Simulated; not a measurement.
# YCFe2O5, HSE06: a self-consistent calculation at fixed positions

Program: an electronic-structure code (development build), plane waves with its own PAW datasets. The cell is a known structure type with other elements put in, at an estimated volume. It was generated, and needn't be a real material.

## Input

Lengths are in Å, energies in eV and positions fractional. Keys for the starting density, mixing and convergence are left out.

```yaml
crystal:
  lattice:
    - [3.603647, 0.0, 0.0]
    - [0.0, 3.590229, 0.0]
    - [0.0, 0.0, 6.936568]
  atoms:
    - { symbol: "Y", position: [0.0, 0.0, 0.5] }
    - { symbol: C, position: [0.0, 0.0, 0.0] }
    - { symbol: Fe, position: [0.5, 0.5, 0.26414] }
    - { symbol: Fe, position: [0.5, 0.5, 0.73586] }
    - { symbol: O, position: [0.5, 0.5, 0.0] }
    - { symbol: O, position: [0.5, 0.0, 0.314] }
    - { symbol: O, position: [0.5, 0.0, 0.686] }
    - { symbol: O, position: [0.0, 0.5, 0.3125] }
    - { symbol: O, position: [0.0, 0.5, 0.6875] }
kpoints:
  mp_grid: { grid: [3, 3, 2], shift: [0, 0, 0] }
magnetization:
  spin_polarized: false
scf:
  occupations: { method: fermi_dirac }
hamiltonian:
  pseudopotentials: { kind: paw }
  xc: hse06
basis:
  ecutwfc: 420
```

## Result

The hybrid ran on the mesh above. Its free energy and density were then corrected to a 5×5×3 mesh, by adding the change that a PBE run showed between the two meshes.

- Free energy: -15885.0182 eV per cell, -1765.0020 eV per atom (its zero depends on the PAW datasets)
- Valence electrons: 77
- k-points at the start of the run: 8
- Spin: not polarised

Electrons near each atom are the smooth valence density's integral over a sphere (radii in Å: Y 1.40, C 1.06, Fe 1.40, O 0.95). The spheres may overlap, only waves up to 11 Å⁻¹ are summed, and the values aren't ionic charges.

| Atom | Electrons |
|---|---|
| Y 1 | 9.49 |
| C 2 | 2.69 |
| Fe 3 | 17.45 |
| Fe 4 | 17.45 |
| O 5 | 5.58 |
| O 6 | 5.88 |
| O 7 | 5.88 |
| O 8 | 5.88 |
| O 9 | 5.88 |

Long-wave Fourier components of the smooth valence density, as its integral over the cell times exp(-iG·r), in electrons:

| h k l | d, Å | Re | Im |
|---|---|---|---|
| 0 0 1 | 6.937 | -11.5 | 0.00 |
| 1 0 0 | 3.604 | -20.7 | 0.00 |
| 0 1 0 | 3.590 | -20.7 | 0.00 |
| 0 0 2 | 3.468 | -24.5 | 0.00 |
| 1 0 1 | 3.198 | -6.13 | 0.00 |
| 1 0 -1 | 3.198 | -6.13 | 0.00 |
| 0 1 1 | 3.188 | -6.26 | 0.00 |
| 0 1 -1 | 3.188 | -6.26 | 0.00 |
| 1 1 0 | 2.543 | 14.1 | 0.00 |
| 1 -1 0 | 2.543 | 14.1 | 0.00 |
| 1 0 2 | 2.499 | 21.7 | 0.00 |
| 1 0 -2 | 2.499 | 21.7 | 0.00 |
| 0 1 2 | 2.494 | 22.0 | 0.00 |
| 0 1 -2 | 2.494 | 22.0 | 0.00 |

This state isn't known to be the ground state.
